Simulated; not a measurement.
# B3TlO6, a composed functional: a self-consistent calculation at fixed positions

Program: an electronic-structure code (development build), plane waves with its own PAW datasets. The cell is a known structure type with other elements put in, at an estimated volume. It was generated, and needn't be a real material.

## Input

Lengths are in Å, energies in eV and positions fractional. Keys for the starting density, mixing and convergence are left out.

```yaml
crystal:
  lattice:
    - [3.494373, 2.451855, 0.0]
    - [3.494373, -2.451855, 0.0]
    - [1.720984, 0.0, -6.155567]
  atoms:
    - { symbol: B, position: [0.709, 0.291, 0.5] }
    - { symbol: B, position: [0.308, 0.196, 0.306] }
    - { symbol: B, position: [0.804, 0.692, 0.694] }
    - { symbol: Tl, position: [0.0, 0.0, 0.0] }
    - { symbol: O, position: [0.395, 0.313, 0.451] }
    - { symbol: O, position: [0.687, 0.605, 0.549] }
    - { symbol: O, position: [0.498, 0.086, 0.124] }
    - { symbol: O, position: [0.914, 0.502, 0.876] }
    - { symbol: O, position: [0.793, 0.023, 0.684] }
    - { symbol: O, position: [0.977, 0.207, 0.316] }
kpoints:
  mp_grid: { grid: [5, 5, 3], shift: [0.0, 0.0, 0.0] }
magnetization:
  spin_polarized: false
scf:
  occupations: { method: fermi_dirac }
  lower_state_search: "off"
hamiltonian:
  pseudopotentials: { kind: paw }
  xc: { exchange: { rpw86: 0.68, b88: 0.32 }, correlation: pbesol }
basis:
  ecutwfc: 420
```

## Result

- Free energy: -15447.1721 eV per cell, -1544.7172 eV per atom (its zero depends on the PAW datasets)
- Energy extrapolated to zero smearing: -15447.1711 eV per cell
- Valence electrons: 58
- k-points at the start of the run: 24
- Spin: not polarised

Electrons near each atom are the smooth valence density's integral over a sphere (radii in Å: B 1.15, Tl 1.40, O 0.95). The spheres may overlap, only waves up to 11 Å⁻¹ are summed, and the values aren't ionic charges.

| Atom | Electrons |
|---|---|
| B 1 | 5.50 |
| B 2 | 5.71 |
| B 3 | 5.71 |
| Tl 4 | 11.28 |
| O 5 | 6.10 |
| O 6 | 6.10 |
| O 7 | 5.89 |
| O 8 | 5.89 |
| O 9 | 6.02 |
| O 10 | 6.02 |

Long-wave Fourier components of the smooth valence density, as its integral over the cell times exp(-iG·r), in electrons:

| h k l | d, Å | Re | Im |
|---|---|---|---|
| 0 0 1 | 6.156 | -0.47 | 0.00 |
| 1 0 0 | 3.963 | 7.80 | 11.5 |
| 0 1 0 | 3.963 | 7.80 | -11.5 |
| 1 0 1 | 3.603 | 0.52 | 1.50 |
| 0 1 1 | 3.603 | 0.52 | -1.50 |
| 1 1 0 | 3.365 | -0.80 | 0.00 |
| 1 1 1 | 3.358 | 0.28 | 0.00 |
| 0 1 -1 | 3.115 | 19.3 | 7.28 |
| 1 0 -1 | 3.115 | 19.3 | -7.28 |
| 0 0 2 | 3.078 | 7.83 | 0.00 |
| 1 1 -1 | 2.666 | 2.98 | 0.00 |
| 1 1 2 | 2.655 | 9.17 | 0.00 |
| 0 1 2 | 2.642 | 3.38 | -7.30 |
| 1 0 2 | 2.642 | 3.38 | 7.30 |

This state isn't known to be the ground state.
